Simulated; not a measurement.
# PbS, PBE0: a self-consistent calculation at fixed positions

Program: an electronic-structure code (development build), plane waves with its own PAW datasets. The cell is a known structure type with other elements put in, at an estimated volume. It was generated, and needn't be a real material.

## Input

Lengths are in Å, energies in eV and positions fractional. Keys for the starting density, mixing and convergence are left out.

```yaml
crystal:
  lattice:
    - [0.0, 2.987932, 2.987932]
    - [2.987932, 0.0, 2.987932]
    - [2.987932, 2.987932, 0.0]
  atoms:
    - { symbol: Pb, position: [0.0, 0.0, 0.0] }
    - { symbol: S, position: [0.5, 0.5, 0.5] }
kpoints:
  mp_grid: { grid: [3, 3, 3], shift: [0, 0, 0] }
magnetization:
  spin_polarized: false
scf:
  occupations: { method: fermi_dirac }
hamiltonian:
  pseudopotentials: { kind: paw }
  xc: pbe0
basis:
  ecutwfc: 420
```

## Result

The hybrid ran on the mesh above. Its free energy and density were then corrected to a 5×5×5 mesh, by adding the change that a PBE run showed between the two meshes.

- Free energy: -12810.8390 eV per cell, -6405.4195 eV per atom (its zero depends on the PAW datasets)
- Valence electrons: 20
- k-points at the start of the run: 4
- Spin: not polarised

Electrons near each atom are the smooth valence density's integral over a sphere (radii in Å: Pb 1.40, S 1.32). The spheres may overlap, only waves up to 11 Å⁻¹ are summed, and the values aren't ionic charges.

| Atom | Electrons |
|---|---|
| Pb 1 | 11.81 |
| S 2 | 5.26 |

Long-wave Fourier components of the smooth valence density, as its integral over the cell times exp(-iG·r), in electrons:

| h k l | d, Å | Re | Im |
|---|---|---|---|
| 0 0 1 | 3.450 | 5.17 | 0.00 |
| 0 1 0 | 3.450 | 5.17 | 0.00 |
| 1 0 0 | 3.450 | 5.17 | 0.00 |
| 1 1 1 | 3.450 | 5.17 | 0.00 |
| 0 1 1 | 2.988 | 10.1 | 0.00 |
| 1 0 1 | 2.988 | 10.1 | 0.00 |
| 1 1 0 | 2.988 | 10.1 | 0.00 |
| 0 1 -1 | 2.113 | 5.71 | 0.00 |
| 1 0 -1 | 2.113 | 5.71 | 0.00 |
| 1 1 2 | 2.113 | 5.71 | 0.00 |
| 1 -1 0 | 2.113 | 5.71 | 0.00 |
| 1 2 1 | 2.113 | 5.71 | 0.00 |
| 2 1 1 | 2.113 | 5.71 | 0.00 |
| 0 1 2 | 1.802 | 3.17 | 0.00 |

This state isn't known to be the ground state.
